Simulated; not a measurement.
# YB2Ru3, PBE: a self-consistent calculation at fixed positions

Program: an electronic-structure code (development build), plane waves with its own PAW datasets. The cell is strained, with displaced atoms. It was generated, and needn't be a real material.

## Input

Lengths are in Å, energies in eV and positions fractional. Keys for the starting density, mixing and convergence are left out.

```yaml
crystal:
  lattice:
    - [5.499499, 0.034842, -0.088377]
    - [-2.719576, 4.768583, 0.012374]
    - [-0.048824, -0.020295, 3.033557]
  atoms:
    - { symbol: "Y", position: [0.988059, 0.949364, 0.038561] }
    - { symbol: B, position: [0.357037, 0.634016, 0.941233] }
    - { symbol: B, position: [0.686744, 0.340045, 0.9985] }
    - { symbol: Ru, position: [0.554698, 0.010908, 0.571473] }
    - { symbol: Ru, position: [0.480378, 0.488544, 0.449069] }
    - { symbol: Ru, position: [0.984827, 0.511107, 0.442745] }
kpoints:
  mp_grid: { grid: [4, 4, 6], shift: [0.5, 0.0, 0.0] }
magnetization:
  spin_polarized: false
scf:
  occupations: { method: fermi_dirac }
  lower_state_search: "off"
hamiltonian:
  pseudopotentials: { kind: paw }
  xc: pbe
basis:
  ecutwfc: 420
```

## Result

- Free energy: -21797.9793 eV per cell, -3632.9966 eV per atom (its zero depends on the PAW datasets)
- Energy extrapolated to zero smearing: -21797.9245 eV per cell
- Valence electrons: 65
- k-points at the start of the run: 48
- Spin: not polarised

Electrons near each atom are the smooth valence density's integral over a sphere (radii in Å: Y 1.40, B 1.15, Ru 1.40). The spheres may overlap, only waves up to 11 Å⁻¹ are summed, and the values aren't ionic charges.

| Atom | Electrons |
|---|---|
| Y 1 | 9.07 |
| B 2 | 3.28 |
| B 3 | 3.36 |
| Ru 4 | 15.46 |
| Ru 5 | 15.70 |
| Ru 6 | 15.59 |

Long-wave Fourier components of the smooth valence density, as the integral over the cell of the density times exp(-iG·r), in electrons:

| h k l | d, Å | Re | Im |
|---|---|---|---|
| 1 0 0 | 4.792 | -6.53 | 4.96 |
| 0 1 0 | 4.785 | -8.09 | 1.37 |
| 1 -1 0 | 4.742 | -6.30 | 0.52 |
| 0 0 1 | 3.032 | -19.2 | -3.03 |
| 1 1 0 | 2.774 | -1.72 | 6.78 |
| 2 -1 0 | 2.748 | -3.33 | -10.7 |
| 1 -2 0 | 2.745 | -2.92 | 0.79 |
| 1 0 -1 | 2.603 | 11.2 | 3.30 |
| 1 -1 -1 | 2.579 | 12.2 | 2.22 |
| 0 1 -1 | 2.576 | 10.6 | -6.21 |
| 0 1 1 | 2.546 | 11.1 | 9.41 |
| 1 -1 1 | 2.530 | 8.08 | -6.20 |
| 1 0 1 | 2.523 | 9.15 | -6.61 |
| 2 0 0 | 2.396 | 23.5 | -0.58 |

This state isn't known to be the ground state.
